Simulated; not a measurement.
# Cl10Eu2, PBE: a self-consistent calculation at fixed positions

Program: an electronic-structure code (development build), plane waves with its own PAW datasets. The cell is a known structure type with other elements put in, then strained and with its atoms displaced. It was generated, and needn't be a real material.

## Input

Lengths are in Å, energies in eV and positions fractional. Keys for the starting density, mixing and convergence are left out.

```yaml
crystal:
  lattice:
    - [4.114695, 5.860949, -0.002402]
    - [4.109196, -5.857088, 0.00156]
    - [2.291623, 0.003889, -8.322172]
  atoms:
    - { symbol: Cl, position: [0.281461, 0.702038, 0.749665] }
    - { symbol: Cl, position: [0.733447, 0.309005, 0.246519] }
    - { symbol: Cl, position: [0.378629, 0.239739, 0.653705] }
    - { symbol: Cl, position: [0.770097, 0.63491, 0.816623] }
    - { symbol: Cl, position: [0.609227, 0.750756, 0.328758] }
    - { symbol: Cl, position: [0.264288, 0.373957, 0.175886] }
    - { symbol: Cl, position: [0.138186, 0.865178, 0.415852] }
    - { symbol: Cl, position: [0.146346, 0.862828, 0.072734] }
    - { symbol: Cl, position: [0.88387, 0.137832, 0.562013] }
    - { symbol: Cl, position: [0.870209, 0.090007, 0.936387] }
    - { symbol: Eu, position: [0.094437, 0.947563, 0.744421] }
    - { symbol: Eu, position: [0.888469, 0.038295, 0.240799] }
kpoints:
  mp_grid: { grid: [3, 3, 2], shift: [0.5, 0.0, 0.5] }
magnetization:
  spin_polarized: false
scf:
  occupations: { method: fermi_dirac }
  lower_state_search: "off"
hamiltonian:
  pseudopotentials: { kind: paw }
  xc: pbe
basis:
  ecutwfc: 420
```

## Result

- Free energy: -28328.6305 eV per cell, -2360.7192 eV per atom (its zero depends on the PAW datasets)
- Energy extrapolated to zero smearing: -28327.8715 eV per cell
- Valence electrons: 104
- k-points at the start of the run: 9
- Spin: not polarised

Electrons near each atom are the smooth valence density's integral over a sphere (radii in Å: Cl 1.28, Eu 1.40). The spheres may overlap, only waves up to 11 Å⁻¹ are summed, and the values aren't ionic charges.

| Atom | Electrons |
|---|---|
| Cl 1 | 6.08 |
| Cl 2 | 6.08 |
| Cl 3 | 6.21 |
| Cl 4 | 6.08 |
| Cl 5 | 6.25 |
| Cl 6 | 5.99 |
| Cl 7 | 6.06 |
| Cl 8 | 6.07 |
| Cl 9 | 6.08 |
| Cl 10 | 6.18 |
| Eu 11 | 14.87 |
| Eu 12 | 14.84 |

Long-wave Fourier components of the smooth valence density, as its integral over the cell times exp(-iG·r), in electrons:

| h k l | d, Å | Re | Im |
|---|---|---|---|
| 0 0 1 | 8.322 | -0.52 | -1.36 |
| 1 0 0 | 6.569 | 28.7 | -0.07 |
| 0 1 0 | 6.564 | 32.9 | 2.88 |
| 1 -1 0 | 5.859 | 20.9 | -0.24 |
| 1 0 1 | 5.817 | 21.2 | 2.96 |
| 0 1 1 | 5.811 | -11.9 | 1.63 |
| 1 -1 1 | 4.792 | 20.9 | 1.80 |
| 1 -1 -1 | 4.789 | -19.8 | 0.04 |
| 1 0 -1 | 4.679 | -11.6 | -0.52 |
| 0 1 -1 | 4.679 | 6.77 | 1.07 |
| 0 0 2 | 4.161 | -31.9 | -2.80 |
| 1 1 1 | 4.017 | 6.89 | 1.40 |
| 1 1 0 | 3.964 | 35.8 | 2.11 |
| 1 0 2 | 3.928 | -18.2 | -1.81 |

This state isn't known to be the ground state.
